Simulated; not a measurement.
# Ni4Tl2S2, r2SCAN: a self-consistent calculation at fixed positions

Program: an electronic-structure code (development build), plane waves with its own PAW datasets. The cell is a known structure type with other elements put in, at an estimated volume. It was generated, and needn't be a real material.

## Input

Lengths are in Å, energies in eV and positions fractional. Keys for the starting density, mixing and convergence are left out.

```yaml
crystal:
  lattice:
    - [2.87887196, 4.98634881, 0.0]
    - [-2.87887196, 4.98634881, 0.0]
    - [-2.87887196, 1.66211229, 4.94742989]
  atoms:
    - { symbol: Ni, position: [0.5, 0.5, 0.0] }
    - { symbol: Ni, position: [0.0, 0.5, 0.0] }
    - { symbol: Ni, position: [0.5, 0.0, 0.0] }
    - { symbol: Ni, position: [0.5, 0.0, 0.5] }
    - { symbol: Tl, position: [0.123, 0.754, 0.369] }
    - { symbol: Tl, position: [0.877, 0.246, 0.631] }
    - { symbol: S, position: [0.381, 0.238, 0.143] }
    - { symbol: S, position: [0.619, 0.762, 0.857] }
kpoints:
  mp_grid: { grid: [4, 4, 4], shift: [0.0, 0.0, 0.0] }
magnetization:
  spin_polarized: true
scf:
  occupations: { method: tetrahedron }
hamiltonian:
  pseudopotentials: { kind: paw }
  xc: r2scan
basis:
  ecutwfc: 500
```

## Result

- Free energy: -48101.8792 eV per cell, -6012.7349 eV per atom (its zero depends on the PAW datasets)
- Valence electrons: 110
- k-points at the start of the run: 36 (the crystal's symmetry wasn't imposed)
- Spin: collinear
- Total spin moment of the cell: about 1.9 μB

Electrons near each atom are the smooth valence density's integral over a sphere (radii in Å: Ni 1.38, Tl 1.40, S 1.32). The spheres may overlap, only waves up to 11 Å⁻¹ are summed, and the values aren't ionic charges. The spin moments are the program's own, from other spheres that don't overlap.

| Atom | Electrons | Spin moment, μB |
|---|---|---|
| Ni 1 | 18.85 | 0.37 |
| Ni 2 | 18.85 | 0.37 |
| Ni 3 | 18.85 | 0.37 |
| Ni 4 | 19.04 | 0.32 |
| Tl 5 | 11.18 | -0.01 |
| Tl 6 | 11.18 | -0.01 |
| S 7 | 8.25 | 0.09 |
| S 8 | 8.25 | 0.09 |

Long-wave Fourier components of the smooth valence density, as its integral over the cell times exp(-iG·r), in electrons:

| h k l | d, Å | Re | Im |
|---|---|---|---|
| 0 0 1 | 4.947 | 24.1 | 0.00 |
| 0 1 1 | 4.727 | -24.2 | 0.00 |
| 1 0 0 | 4.727 | -24.2 | 0.00 |
| 1 1 0 | 4.727 | -24.2 | 0.00 |
| 0 1 0 | 4.139 | 1.04 | 0.00 |
| 1 0 -1 | 4.139 | 1.04 | 0.00 |
| 1 1 1 | 4.139 | 1.04 | 0.00 |
| 1 1 -1 | 2.977 | -18.9 | 0.00 |
| 0 1 2 | 2.977 | -18.9 | 0.00 |
| 1 0 1 | 2.977 | -18.9 | 0.00 |
| 1 -1 -1 | 2.879 | 18.2 | 0.00 |
| 1 2 1 | 2.879 | 18.2 | 0.00 |
| 2 1 0 | 2.879 | 18.2 | 0.00 |
| 0 1 -1 | 2.551 | -30.4 | 0.00 |

This state isn't known to be the ground state.
